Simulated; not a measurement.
# In3Yb, PBE0: a self-consistent calculation at fixed positions

Program: an electronic-structure code (development build), plane waves with its own PAW datasets. The cell is a known structure type with other elements put in, at an estimated volume. It was generated, and needn't be a real material.

## Input

Lengths are in Å, energies in eV and positions fractional. Keys for the starting density, mixing and convergence are left out.

```yaml
crystal:
  lattice:
    - [4.480112, 0.0, 0.0]
    - [0.0, 4.480112, 0.0]
    - [0.0, 0.0, 4.480112]
  atoms:
    - { symbol: In, position: [0.0, 0.5, 0.5] }
    - { symbol: In, position: [0.5, 0.0, 0.5] }
    - { symbol: In, position: [0.5, 0.5, 0.0] }
    - { symbol: Yb, position: [0.0, 0.0, 0.0] }
kpoints:
  mp_grid: { grid: [2, 2, 2], shift: [0, 0, 0] }
magnetization:
  spin_polarized: false
scf:
  occupations: { method: fermi_dirac }
hamiltonian:
  pseudopotentials: { kind: paw }
  xc: pbe0
basis:
  ecutwfc: 420
```

## Result

The hybrid ran on the mesh above. Its free energy and density were then corrected to a 4×4×4 mesh, by adding the change that a PBE run showed between the two meshes.

- Free energy: -30595.9007 eV per cell, -7648.9752 eV per atom (its zero depends on the PAW datasets)
- Valence electrons: 63
- k-points at the start of the run: 4
- Spin: not polarised

Electrons near each atom are the smooth valence density's integral over a sphere (radii in Å: In 1.40, Yb 1.40). The spheres may overlap, only waves up to 11 Å⁻¹ are summed, and the values aren't ionic charges.

| Atom | Electrons |
|---|---|
| In 1 | 11.54 |
| In 2 | 11.54 |
| In 3 | 11.54 |
| Yb 4 | 22.24 |

Long-wave Fourier components of the smooth valence density, as its integral over the cell times exp(-iG·r), in electrons:

| h k l | d, Å | Re | Im |
|---|---|---|---|
| 0 0 1 | 4.480 | 9.95 | 0.00 |
| 0 1 0 | 4.480 | 9.95 | 0.00 |
| 1 0 0 | 4.480 | 9.95 | 0.00 |
| 0 1 1 | 3.168 | 9.07 | 0.00 |
| 0 1 -1 | 3.168 | 9.07 | 0.00 |
| 1 0 1 | 3.168 | 9.07 | 0.00 |
| 1 0 -1 | 3.168 | 9.07 | 0.00 |
| 1 1 0 | 3.168 | 9.07 | 0.00 |
| 1 -1 0 | 3.168 | 9.07 | 0.00 |
| 1 1 1 | 2.587 | 34.5 | 0.00 |
| 1 1 -1 | 2.587 | 34.5 | 0.00 |
| 1 -1 1 | 2.587 | 34.5 | 0.00 |
| 1 -1 -1 | 2.587 | 34.5 | 0.00 |
| 0 0 2 | 2.240 | 30.0 | 0.00 |

This state isn't known to be the ground state.
